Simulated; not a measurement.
# VF2, PBE: a self-consistent calculation at fixed positions

Program: an electronic-structure code (development build), plane waves with its own PAW datasets. The cell is a known structure type with other elements put in, at an estimated volume. It was generated, and needn't be a real material.

## Input

Lengths are in Å, energies in eV and positions fractional. Keys for the starting density, mixing and convergence are left out.

```yaml
crystal:
  lattice:
    - [2.91390463, 0.0, 0.0]
    - [-1.45695232, 2.52351822, 0.0]
    - [0.0, 0.0, 5.05928775]
  atoms:
    - { symbol: V, position: [0.0, 0.0, 0.0], spin: 2, spin_axis: [1.0, 0.0, 0.0] }
    - { symbol: F, position: [0.33333, 0.66667, 0.2491] }
    - { symbol: F, position: [0.66667, 0.33333, 0.7509] }
kpoints:
  mp_grid: { grid: [7, 7, 4], shift: [0.0, 0.0, 0.5] }
magnetization:
  noncollinear: true
  spin_orbit: false
  spin_spiral: { q: [-0.491, 0.498, -0.074] }
scf:
  occupations: { method: fermi_dirac }
hamiltonian:
  pseudopotentials: { kind: paw }
  xc: pbe
basis:
  ecutwfc: 420
```

## Result

- Free energy: -4530.4495 eV per cell, -1510.1498 eV per atom (its zero depends on the PAW datasets)
- Energy extrapolated to zero smearing: -4530.4479 eV per cell
- Valence electrons: 27
- k-points at the start of the run: 98
- Spin: spinor wavefunctions

Electrons near each atom are the smooth valence density's integral over a sphere (radii in Å: V 1.40, F 0.96). The spheres may overlap, only waves up to 11 Å⁻¹ are summed, and the values aren't ionic charges. The spin moments are the program's own, under a smooth weight round each atom that overlaps its neighbours', so an atom can show some of a neighbour's spin and they needn't add up to the total. Each is in the spiral's frame at its atom.

| Atom | Electrons | Spin moment (x, y, z), μB |
|---|---|---|
| V 1 | 12.35 | 2.17, 0.00, 0.00 |
| F 2 | 6.71 | 0.06, -0.07, 0.00 |
| F 3 | 6.71 | 0.06, 0.07, 0.00 |

Long-wave Fourier components of the smooth valence density, as its integral over the cell times exp(-iG·r), in electrons:

| h k l | d, Å | Re | Im |
|---|---|---|---|
| 0 0 1 | 5.059 | 10.8 | 0.00 |
| 0 0 2 | 2.530 | -2.31 | 0.00 |
| 1 -1 0 | 2.523 | 2.40 | 0.00 |
| 0 1 0 | 2.523 | 2.42 | 0.00 |
| 1 0 0 | 2.523 | 2.42 | 0.00 |
| 0 1 1 | 2.258 | 14.3 | 0.00 |
| 0 1 -1 | 2.258 | -1.14 | 0.00 |
| 1 -1 1 | 2.258 | 14.3 | 0.00 |
| 1 -1 -1 | 2.258 | -1.15 | 0.00 |
| 1 0 1 | 2.258 | -1.14 | 0.00 |
| 1 0 -1 | 2.258 | 14.3 | 0.00 |
| 0 1 2 | 1.787 | 8.61 | 0.00 |
| 0 1 -2 | 1.787 | 8.45 | 0.00 |
| 1 -1 2 | 1.787 | 8.60 | 0.00 |

This state isn't known to be the ground state.
